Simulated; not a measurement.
# Pd5ZnSe, PBE: a self-consistent calculation at fixed positions

Program: an electronic-structure code (development build), plane waves with its own PAW datasets. The cell is strained, with displaced atoms. It was generated, and needn't be a real material.

## Input

Lengths are in Å, energies in eV and positions fractional. Keys for the starting density, mixing and convergence are left out.

```yaml
crystal:
  lattice:
    - [3.917826, 0.025977, 0.059804]
    - [0.025977, 3.669628, 0.052588]
    - [0.105036, 0.092362, 6.831779]
  atoms:
    - { symbol: Pd, position: [0.48954, 0.96804, 0.735327] }
    - { symbol: Pd, position: [0.065042, 0.526497, 0.725258] }
    - { symbol: Pd, position: [0.531465, 0.018967, 0.253213] }
    - { symbol: Pd, position: [0.051206, 0.465619, 0.284217] }
    - { symbol: Pd, position: [0.966703, 0.000546, 0.012855] }
    - { symbol: Zn, position: [0.435626, 0.551623, 0.998489] }
    - { symbol: Se, position: [0.983023, 0.991531, 0.493665] }
kpoints:
  mp_grid: { grid: [5, 5, 3], shift: [0.0, 0.5, 0.5] }
magnetization:
  spin_polarized: false
scf:
  occupations: { method: fermi_dirac }
  lower_state_search: "off"
hamiltonian:
  pseudopotentials: { kind: paw }
  xc: pbe
basis:
  ecutwfc: 420
```

## Result

- Free energy: -43651.1824 eV per cell, -6235.8832 eV per atom (its zero depends on the PAW datasets)
- Energy extrapolated to zero smearing: -43651.1413 eV per cell
- Valence electrons: 118
- k-points at the start of the run: 38
- Spin: not polarised

Electrons near each atom are the smooth valence density's integral over a sphere (radii in Å: Pd 1.40, Zn 1.40, Se 1.40). The spheres may overlap, only waves up to 11 Å⁻¹ are summed, and the values aren't ionic charges.

| Atom | Electrons |
|---|---|
| Pd 1 | 17.69 |
| Pd 2 | 17.78 |
| Pd 3 | 17.76 |
| Pd 4 | 17.85 |
| Pd 5 | 17.70 |
| Zn 6 | 11.93 |
| Se 7 | 15.75 |

Long-wave Fourier components of the smooth valence density, as its integral over the cell times exp(-iG·r), in electrons:

| h k l | d, Å | Re | Im |
|---|---|---|---|
| 0 0 1 | 6.827 | 4.97 | -1.68 |
| 1 0 0 | 3.916 | 15.5 | -7.62 |
| 0 1 0 | 3.668 | 16.6 | 4.02 |
| 1 0 1 | 3.442 | -5.63 | -2.45 |
| 0 0 2 | 3.414 | -15.8 | -1.35 |
| 1 0 -1 | 3.353 | -14.9 | 1.47 |
| 0 1 1 | 3.269 | -12.8 | 0.24 |
| 0 1 -1 | 3.195 | 4.30 | 4.17 |
| 1 1 0 | 2.695 | -11.6 | 11.8 |
| 1 -1 0 | 2.660 | -14.0 | 18.1 |
| 1 0 2 | 2.613 | 15.1 | 7.25 |
| 1 1 1 | 2.543 | 14.0 | 0.45 |
| 1 0 -2 | 2.535 | 14.3 | 3.76 |
| 0 1 2 | 2.534 | 12.7 | -0.94 |

This state isn't known to be the ground state.
